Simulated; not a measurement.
# Sb3HgHf2, a composed functional: a self-consistent calculation at fixed positions

Program: an electronic-structure code (development build), plane waves with its own PAW datasets. The cell is a known structure type with other elements put in, then strained and with its atoms displaced. It was generated, and needn't be a real material.

## Input

Lengths are in Å, energies in eV and positions fractional. Keys for the starting density, mixing and convergence are left out.

```yaml
crystal:
  lattice:
    - [4.28535, 0.052335, 0.024844]
    - [0.052335, 4.028467, -0.047597]
    - [0.054448, -0.104316, 8.902661]
  atoms:
    - { symbol: Sb, position: [0.514323, 0.470517, 0.999229] }
    - { symbol: Hg, position: [0.976098, 0.980271, 0.00808] }
    - { symbol: Hf, position: [0.016329, 0.510533, 0.744139] }
    - { symbol: Hf, position: [0.541253, 0.974806, 0.272097] }
    - { symbol: Sb, position: [0.048017, 0.456955, 0.376666] }
    - { symbol: Sb, position: [0.473125, 0.986542, 0.610519] }
kpoints:
  mp_grid: { grid: [4, 5, 2], shift: [0.0, 0.0, 0.0] }
magnetization:
  spin_polarized: false
scf:
  occupations: { method: fermi_dirac }
  lower_state_search: "off"
hamiltonian:
  pseudopotentials: { kind: paw }
  xc: { exchange: { rpbe: 0.28, slater: 0.72 }, correlation: pbe }
basis:
  ecutwfc: 420
```

## Result

- Free energy: -63532.8218 eV per cell, -10588.8036 eV per atom (its zero depends on the PAW datasets)
- Energy extrapolated to zero smearing: -63532.7633 eV per cell
- Valence electrons: 117
- k-points at the start of the run: 22
- Spin: not polarised

Electrons near each atom are the smooth valence density's integral over a sphere (radii in Å: Sb 1.40, Hg 1.40, Hf 1.40). The spheres may overlap, only waves up to 11 Å⁻¹ are summed, and the values aren't ionic charges.

| Atom | Electrons |
|---|---|
| Sb 1 | 13.13 |
| Hg 2 | 18.70 |
| Hf 3 | 23.71 |
| Hf 4 | 23.77 |
| Sb 5 | 13.07 |
| Sb 6 | 13.07 |

Long-wave Fourier components of the smooth valence density, as its integral over the cell times exp(-iG·r), in electrons:

| h k l | d, Å | Re | Im |
|---|---|---|---|
| 0 0 1 | 8.900 | 7.74 | -1.50 |
| 0 0 2 | 4.450 | -11.8 | 2.93 |
| 1 0 0 | 4.284 | 4.45 | 1.30 |
| 0 1 0 | 4.027 | 4.54 | 2.43 |
| 1 0 1 | 3.879 | 13.0 | 30.4 |
| 1 0 -1 | 3.842 | 0.69 | -18.0 |
| 0 1 -1 | 3.702 | 2.07 | 26.4 |
| 0 1 1 | 3.636 | 0.78 | -24.8 |
| 1 0 2 | 3.106 | 0.99 | 10.0 |
| 1 0 -2 | 3.067 | 1.00 | -10.2 |
| 0 1 -2 | 3.022 | 3.18 | 8.87 |
| 1 1 0 | 2.972 | -30.6 | 6.91 |
| 0 0 3 | 2.967 | 40.0 | -1.86 |
| 0 1 2 | 2.951 | 8.30 | -16.1 |

This state isn't known to be the ground state.
